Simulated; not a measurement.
# As2Fe2S6Se, r2SCAN: a self-consistent calculation at fixed positions

Program: an electronic-structure code (development build), plane waves with its own PAW datasets. The cell is a crystal's, with a point defect. It was generated, and needn't be a real material.

## Input

Lengths are in Å, energies in eV and positions fractional. Keys for the starting density, mixing and convergence are left out.

```yaml
crystal:
  lattice:
    - [6.332531, 0.062205, -0.014841]
    - [-3.112395, 5.477688, 0.01515]
    - [-3.163943, 1.814564, 6.716192]
  atoms:
    - { symbol: As, position: [0.553864, 0.433368, 0.667676] }
    - { symbol: Fe, position: [0.807623, 0.152606, 0.498155] }
    - { symbol: Fe, position: [0.147999, 0.829258, 0.49157] }
    - { symbol: S, position: [0.574583, 0.061559, 0.751811] }
    - { symbol: S, position: [0.975739, 0.766298, 0.755288] }
    - { symbol: S, position: [0.217478, 0.429919, 0.746306] }
    - { symbol: As, position: [0.431468, 0.55343, 0.325208] }
    - { symbol: S, position: [0.435743, 0.935689, 0.238523] }
    - { symbol: S, position: [0.081149, 0.265898, 0.237759] }
    - { symbol: S, position: [0.73414, 0.593191, 0.222034] }
    - { symbol: Se, position: [0.683127, 0.362803, 0.999143] }
kpoints:
  mp_grid: { grid: [4, 4, 3], shift: [0.0, 0.0, 0.5] }
magnetization:
  spin_polarized: false
scf:
  occupations: { method: fermi_dirac, width: 0.0917 }
  lower_state_search: "off"
hamiltonian:
  pseudopotentials: { kind: paw }
  xc: r2scan
basis:
  ecutwfc: 500
```

## Result

- Free energy: -29606.8578 eV per cell, -2691.5325 eV per atom (its zero depends on the PAW datasets)
- Energy extrapolated to zero smearing: -29606.7281 eV per cell
- Valence electrons: 114
- k-points at the start of the run: 26
- Spin: not polarised

Electrons near each atom are the smooth valence density's integral over a sphere (radii in Å: As 1.40, Fe 1.40, S 1.32, Se 1.40). The spheres may overlap, only waves up to 11 Å⁻¹ are summed, and the values aren't ionic charges.

| Atom | Electrons |
|---|---|
| As 1 | 14.52 |
| Fe 2 | 14.98 |
| Fe 3 | 15.06 |
| S 4 | 5.26 |
| S 5 | 5.14 |
| S 6 | 5.15 |
| As 7 | 14.59 |
| S 8 | 5.29 |
| S 9 | 5.36 |
| S 10 | 5.28 |
| Se 11 | 15.11 |

Long-wave Fourier components of the smooth valence density, as its integral over the cell times exp(-iG·r), in electrons:

| h k l | d, Å | Re | Im |
|---|---|---|---|
| 0 0 1 | 6.706 | -26.0 | -0.91 |
| 1 0 0 | 5.334 | -15.2 | 12.2 |
| 0 1 0 | 5.309 | -17.4 | -9.95 |
| 1 -1 -1 | 5.262 | -15.9 | -9.39 |
| 1 0 -1 | 4.856 | -0.99 | 10.1 |
| 0 1 1 | 4.837 | -4.92 | -9.43 |
| 1 -1 0 | 4.777 | -3.30 | -12.2 |
| 1 0 1 | 3.718 | -13.2 | 11.1 |
| 0 1 -1 | 3.709 | -18.3 | -9.59 |
| 1 -1 -2 | 3.704 | -12.7 | -11.7 |
| 0 0 2 | 3.353 | 6.04 | -0.69 |
| 1 0 -2 | 3.259 | 9.27 | 12.0 |
| 0 1 2 | 3.253 | 8.20 | -6.56 |
| 1 -1 1 | 3.227 | 12.3 | -10.7 |

This state isn't known to be the ground state.
